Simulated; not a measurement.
# Ga2S2Y2, r2SCAN: a self-consistent calculation at fixed positions

Program: an electronic-structure code (development build), plane waves with its own PAW datasets. The cell is a known structure type with other elements put in, at an estimated volume. It was generated, and needn't be a real material.

## Input

Lengths are in Å, energies in eV and positions fractional. Keys for the starting density, mixing and convergence are left out.

```yaml
crystal:
  lattice:
    - [3.770057, 0.0, 0.0]
    - [0.0, 3.770057, 0.0]
    - [0.0, 0.0, 8.568312]
  atoms:
    - { symbol: Ga, position: [0.0, 0.0, 0.0] }
    - { symbol: Ga, position: [0.5, 0.5, 0.0] }
    - { symbol: S, position: [0.0, 0.5, 0.615] }
    - { symbol: S, position: [0.5, 0.0, 0.385] }
    - { symbol: "Y", position: [0.0, 0.5, 0.269] }
    - { symbol: "Y", position: [0.5, 0.0, 0.731] }
kpoints:
  mp_grid: { grid: [5, 5, 2], shift: [0.0, 0.0, 0.5] }
magnetization:
  spin_polarized: false
scf:
  occupations: { method: fermi_dirac }
  lower_state_search: "off"
hamiltonian:
  pseudopotentials: { kind: paw }
  xc: r2scan
basis:
  ecutwfc: 500
```

## Result

- Free energy: -17119.2634 eV per cell, -2853.2106 eV per atom (its zero depends on the PAW datasets)
- Energy extrapolated to zero smearing: -17119.2066 eV per cell
- Valence electrons: 60
- k-points at the start of the run: 6
- Spin: not polarised

Electrons near each atom are the smooth valence density's integral over a sphere (radii in Å: Ga 1.40, S 1.32, Y 1.40). The spheres may overlap, only waves up to 11 Å⁻¹ are summed, and the values aren't ionic charges.

| Atom | Electrons |
|---|---|
| Ga 1 | 12.23 |
| Ga 2 | 12.23 |
| S 3 | 5.39 |
| S 4 | 5.39 |
| Y 5 | 8.86 |
| Y 6 | 8.86 |

Long-wave Fourier components of the smooth valence density, as its integral over the cell times exp(-iG·r), in electrons:

| h k l | d, Å | Re | Im |
|---|---|---|---|
| 0 0 1 | 8.568 | 14.1 | 0.00 |
| 0 0 2 | 4.284 | 8.30 | 0.00 |
| 0 1 1 | 3.451 | 0.00 | 7.57 |
| 0 1 -1 | 3.451 | 0.00 | -7.57 |
| 1 0 1 | 3.451 | 0.00 | -7.57 |
| 1 0 -1 | 3.451 | 0.00 | 7.57 |
| 0 0 3 | 2.856 | 23.9 | 0.00 |
| 0 1 2 | 2.830 | 0.00 | 2.49 |
| 0 1 -2 | 2.830 | 0.00 | -2.49 |
| 1 0 2 | 2.830 | 0.00 | -2.49 |
| 1 0 -2 | 2.830 | 0.00 | 2.49 |
| 1 1 0 | 2.666 | 3.62 | 0.00 |
| 1 -1 0 | 2.666 | 3.62 | 0.00 |
| 1 1 1 | 2.546 | 20.2 | 0.00 |

This state isn't known to be the ground state.
